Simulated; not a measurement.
# CsFAg5S2, PBE: a self-consistent calculation at fixed positions

Program: an electronic-structure code (development build), plane waves with its own PAW datasets. The cell is a known structure type with other elements put in, at an estimated volume. It was generated, and needn't be a real material.

## Input

Lengths are in Å, energies in eV and positions fractional. Keys for the starting density, mixing and convergence are left out.

```yaml
crystal:
  lattice:
    - [4.085581, 0.0, 0.0]
    - [0.0, 4.085581, 0.0]
    - [0.0, 0.0, 10.706283]
  atoms:
    - { symbol: Cs, position: [0.5, 0.5, 0.5] }
    - { symbol: F, position: [0.5, 0.5, 0.0] }
    - { symbol: Ag, position: [0.0, 0.0, 0.0] }
    - { symbol: Ag, position: [0.0, 0.5, 0.1962] }
    - { symbol: Ag, position: [0.5, 0.0, 0.1962] }
    - { symbol: Ag, position: [0.0, 0.5, 0.8038] }
    - { symbol: Ag, position: [0.5, 0.0, 0.8038] }
    - { symbol: S, position: [0.0, 0.0, 0.32073] }
    - { symbol: S, position: [0.0, 0.0, 0.67927] }
kpoints:
  mp_grid: { grid: [5, 5, 2], shift: [0.5, 0.5, 0.5] }
magnetization:
  spin_polarized: false
scf:
  occupations: { method: fermi_dirac }
  lower_state_search: "off"
hamiltonian:
  pseudopotentials: { kind: paw }
  xc: pbe
basis:
  ecutwfc: 420
```

## Result

- Free energy: -46236.4767 eV per cell, -5137.3863 eV per atom (its zero depends on the PAW datasets)
- Energy extrapolated to zero smearing: -46236.4567 eV per cell
- Valence electrons: 123
- k-points at the start of the run: 6
- Spin: not polarised

Electrons near each atom are the smooth valence density's integral over a sphere (radii in Å: Cs 1.40, F 0.96, Ag 1.40, S 1.32). The spheres may overlap, only waves up to 11 Å⁻¹ are summed, and the values aren't ionic charges.

| Atom | Electrons |
|---|---|
| Cs 1 | 6.72 |
| F 2 | 6.56 |
| Ag 3 | 17.93 |
| Ag 4 | 18.14 |
| Ag 5 | 18.14 |
| Ag 6 | 18.14 |
| Ag 7 | 18.14 |
| S 8 | 5.47 |
| S 9 | 5.47 |

Long-wave Fourier components of the smooth valence density, as its integral over the cell times exp(-iG·r), in electrons:

| h k l | d, Å | Re | Im |
|---|---|---|---|
| 0 0 1 | 10.706 | 36.6 | 0.00 |
| 0 0 2 | 5.353 | -28.1 | 0.00 |
| 0 1 0 | 4.086 | 11.8 | 0.00 |
| 1 0 0 | 4.086 | 11.8 | 0.00 |
| 0 1 1 | 3.817 | 9.72 | 0.00 |
| 0 1 -1 | 3.817 | 9.72 | 0.00 |
| 1 0 1 | 3.817 | 9.72 | 0.00 |
| 1 0 -1 | 3.817 | 9.72 | 0.00 |
| 0 0 3 | 3.569 | -25.1 | 0.00 |
| 0 1 2 | 3.248 | 0.42 | 0.00 |
| 0 1 -2 | 3.248 | 0.42 | 0.00 |
| 1 0 2 | 3.248 | 0.42 | 0.00 |
| 1 0 -2 | 3.248 | 0.42 | 0.00 |
| 1 1 0 | 2.889 | -23.7 | 0.00 |

This state isn't known to be the ground state.
